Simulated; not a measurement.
# PdSn3, a composed functional: a self-consistent calculation at fixed positions

Program: an electronic-structure code (development build), plane waves with its own PAW datasets. The cell is a known structure type with other elements put in, then strained and with its atoms displaced. It was generated, and needn't be a real material.

## Input

Lengths are in Å, energies in eV and positions fractional. Keys for the starting density, mixing and convergence are left out.

```yaml
crystal:
  lattice:
    - [4.617834, 0.019799, -0.019567]
    - [0.019799, 4.53331, -0.006055]
    - [-0.019567, -0.006055, 4.593848]
  atoms:
    - { symbol: Pd, position: [0.04492, 0.967195, 0.973204] }
    - { symbol: Sn, position: [0.056108, 0.494998, 0.452192] }
    - { symbol: Sn, position: [0.506181, 0.979311, 0.497023] }
    - { symbol: Sn, position: [0.475437, 0.499774, 0.984594] }
kpoints:
  mp_grid: { grid: [4, 4, 4], shift: [0.0, 0.5, 0.0] }
magnetization:
  spin_polarized: false
scf:
  occupations: { method: fermi_dirac, width: 0.0451 }
  lower_state_search: "off"
hamiltonian:
  pseudopotentials: { kind: paw }
  xc:
    exchange: { pbe: { weight: 1.0, kappa: 0.965, mu: 0.2678 } }
    correlation: pbesol
basis:
  ecutwfc: 420
```

## Result

- Free energy: -25253.8663 eV per cell, -6313.4666 eV per atom (its zero depends on the PAW datasets)
- Energy extrapolated to zero smearing: -25253.8596 eV per cell
- Valence electrons: 60
- k-points at the start of the run: 32
- Spin: not polarised

Electrons near each atom are the smooth valence density's integral over a sphere (radii in Å: Pd 1.40, Sn 1.40). The spheres may overlap, only waves up to 11 Å⁻¹ are summed, and the values aren't ionic charges.

| Atom | Electrons |
|---|---|
| Pd 1 | 17.13 |
| Sn 2 | 12.21 |
| Sn 3 | 12.18 |
| Sn 4 | 12.22 |

Long-wave Fourier components of the smooth valence density, as its integral over the cell times exp(-iG·r), in electrons:

| h k l | d, Å | Re | Im |
|---|---|---|---|
| 1 0 0 | 4.618 | 2.98 | -9.10 |
| 0 0 1 | 4.594 | 4.32 | 0.14 |
| 0 1 0 | 4.533 | 3.66 | 4.05 |
| 1 0 -1 | 3.271 | 4.29 | -1.16 |
| 1 1 0 | 3.249 | 4.09 | 2.34 |
| 1 0 1 | 3.243 | 3.92 | -3.30 |
| 0 1 -1 | 3.231 | 3.50 | -1.95 |
| 0 1 1 | 3.222 | 2.53 | 5.21 |
| 1 -1 0 | 3.221 | 2.92 | 0.16 |
| 1 1 -1 | 2.662 | 30.6 | -5.84 |
| 1 1 1 | 2.643 | 31.8 | 3.40 |
| 1 -1 -1 | 2.642 | 28.1 | -11.9 |
| 1 -1 1 | 2.632 | 31.1 | -3.23 |
| 2 0 0 | 2.309 | 24.5 | -7.46 |

This state isn't known to be the ground state.
